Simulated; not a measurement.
# Pb2Sb2Sr, PBE: a self-consistent calculation at fixed positions

Program: an electronic-structure code (development build), plane waves with its own PAW datasets. The cell is a known structure type with other elements put in, then strained and with its atoms displaced. It was generated, and needn't be a real material.

## Input

Lengths are in Å, energies in eV and positions fractional. Keys for the starting density, mixing and convergence are left out.

```yaml
crystal:
  lattice:
    - [2.199907, 3.882516, -0.015909]
    - [-2.16802, 3.864105, -0.042177]
    - [0.045039, -2.653278, 9.440727]
  atoms:
    - { symbol: Pb, position: [0.985141, 0.04717, 0.023172] }
    - { symbol: Pb, position: [0.589182, 0.564483, 0.76342] }
    - { symbol: Sb, position: [0.389622, 0.398024, 0.168763] }
    - { symbol: Sb, position: [0.102475, 0.261951, 0.581962] }
    - { symbol: Sr, position: [0.924105, 0.68816, 0.407805] }
kpoints:
  mp_grid: { grid: [5, 5, 2], shift: [0.0, 0.5, 0.0] }
magnetization:
  spin_polarized: false
scf:
  occupations: { method: fermi_dirac }
  lower_state_search: "off"
hamiltonian:
  pseudopotentials: { kind: paw }
  xc: pbe
basis:
  ecutwfc: 420
```

## Result

- Free energy: -40325.9256 eV per cell, -8065.1851 eV per atom (its zero depends on the PAW datasets)
- Energy extrapolated to zero smearing: -40325.9149 eV per cell
- Valence electrons: 68
- k-points at the start of the run: 26
- Spin: not polarised

Electrons near each atom are the smooth valence density's integral over a sphere (radii in Å: Pb 1.40, Sb 1.40, Sr 1.40). The spheres may overlap, only waves up to 11 Å⁻¹ are summed, and the values aren't ionic charges.

| Atom | Electrons |
|---|---|
| Pb 1 | 12.08 |
| Pb 2 | 11.98 |
| Sb 3 | 13.23 |
| Sb 4 | 13.37 |
| Sr 5 | 8.26 |

Long-wave Fourier components of the smooth valence density, as its integral over the cell times exp(-iG·r), in electrons:

| h k l | d, Å | Re | Im |
|---|---|---|---|
| 0 0 1 | 9.420 | 0.98 | 0.76 |
| 0 0 2 | 4.710 | 2.43 | -15.2 |
| 1 1 -1 | 3.845 | -1.87 | 5.61 |
| 1 0 0 | 3.785 | 6.99 | -4.76 |
| 0 1 0 | 3.748 | -11.0 | -10.4 |
| 1 1 0 | 3.721 | 5.25 | -3.23 |
| 1 0 -1 | 3.683 | -1.31 | 1.84 |
| 0 1 -1 | 3.678 | 7.62 | 0.64 |
| 1 1 -2 | 3.418 | -2.33 | -0.66 |
| 1 0 1 | 3.363 | -12.3 | 0.81 |
| 0 1 1 | 3.316 | 4.42 | -1.68 |
| 0 1 -2 | 3.175 | 35.2 | -7.25 |
| 1 1 1 | 3.172 | 37.0 | 6.22 |
| 1 0 -2 | 3.159 | 35.8 | -2.60 |

This state isn't known to be the ground state.
